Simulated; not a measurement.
# YSi2Pd2, a composed functional: a self-consistent calculation at fixed positions

Program: an electronic-structure code (development build), plane waves with its own PAW datasets. The cell is a known structure type with other elements put in, at an estimated volume. It was generated, and needn't be a real material.

## Input

Lengths are in Å, energies in eV and positions fractional. Keys for the starting density, mixing and convergence are left out.

```yaml
crystal:
  lattice:
    - [0.0, 4.151624, 0.0]
    - [4.151624, 0.0, 0.0]
    - [2.075812, 2.075812, -4.896154]
  atoms:
    - { symbol: "Y", position: [0.0, 0.0, 0.0] }
    - { symbol: Si, position: [0.375, 0.375, 0.25] }
    - { symbol: Si, position: [0.625, 0.625, 0.75] }
    - { symbol: Pd, position: [0.75, 0.25, 0.5] }
    - { symbol: Pd, position: [0.25, 0.75, 0.5] }
kpoints:
  mp_grid: { grid: [5, 5, 4], shift: [0.5, 0.5, 0.0] }
magnetization:
  spin_polarized: false
scf:
  occupations: { method: fermi_dirac }
  lower_state_search: "off"
hamiltonian:
  pseudopotentials: { kind: paw }
  xc: { exchange: slater, correlation: lyp }
basis:
  ecutwfc: 420
```

## Result

- Free energy: -18476.1985 eV per cell, -3695.2397 eV per atom (its zero depends on the PAW datasets)
- Energy extrapolated to zero smearing: -18476.1526 eV per cell
- Valence electrons: 55
- k-points at the start of the run: 33
- Spin: not polarised

Electrons near each atom are the smooth valence density's integral over a sphere (radii in Å: Y 1.40, Si 1.40, Pd 1.40). The spheres may overlap, only waves up to 11 Å⁻¹ are summed, and the values aren't ionic charges.

| Atom | Electrons |
|---|---|
| Y 1 | 8.84 |
| Si 2 | 3.75 |
| Si 3 | 3.75 |
| Pd 4 | 17.64 |
| Pd 5 | 17.64 |

Long-wave Fourier components of the smooth valence density, as its integral over the cell times exp(-iG·r), in electrons:

| h k l | d, Å | Re | Im |
|---|---|---|---|
| 0 0 1 | 4.896 | -22.3 | 0.00 |
| 0 1 0 | 3.822 | 4.06 | 0.00 |
| 0 1 1 | 3.822 | 4.06 | 0.00 |
| 1 0 0 | 3.822 | 4.06 | 0.00 |
| 1 0 1 | 3.822 | 4.06 | 0.00 |
| 1 1 1 | 2.936 | -15.8 | 0.00 |
| 1 -1 0 | 2.936 | -15.8 | 0.00 |
| 0 1 2 | 2.566 | 5.10 | 0.00 |
| 0 1 -1 | 2.566 | 5.09 | 0.00 |
| 1 0 2 | 2.566 | 5.10 | 0.00 |
| 1 0 -1 | 2.566 | 5.09 | 0.00 |
| 1 1 0 | 2.518 | 23.9 | 0.00 |
| 1 1 2 | 2.518 | 23.8 | 0.00 |
| 1 -1 1 | 2.518 | 23.9 | 0.00 |

This state isn't known to be the ground state.
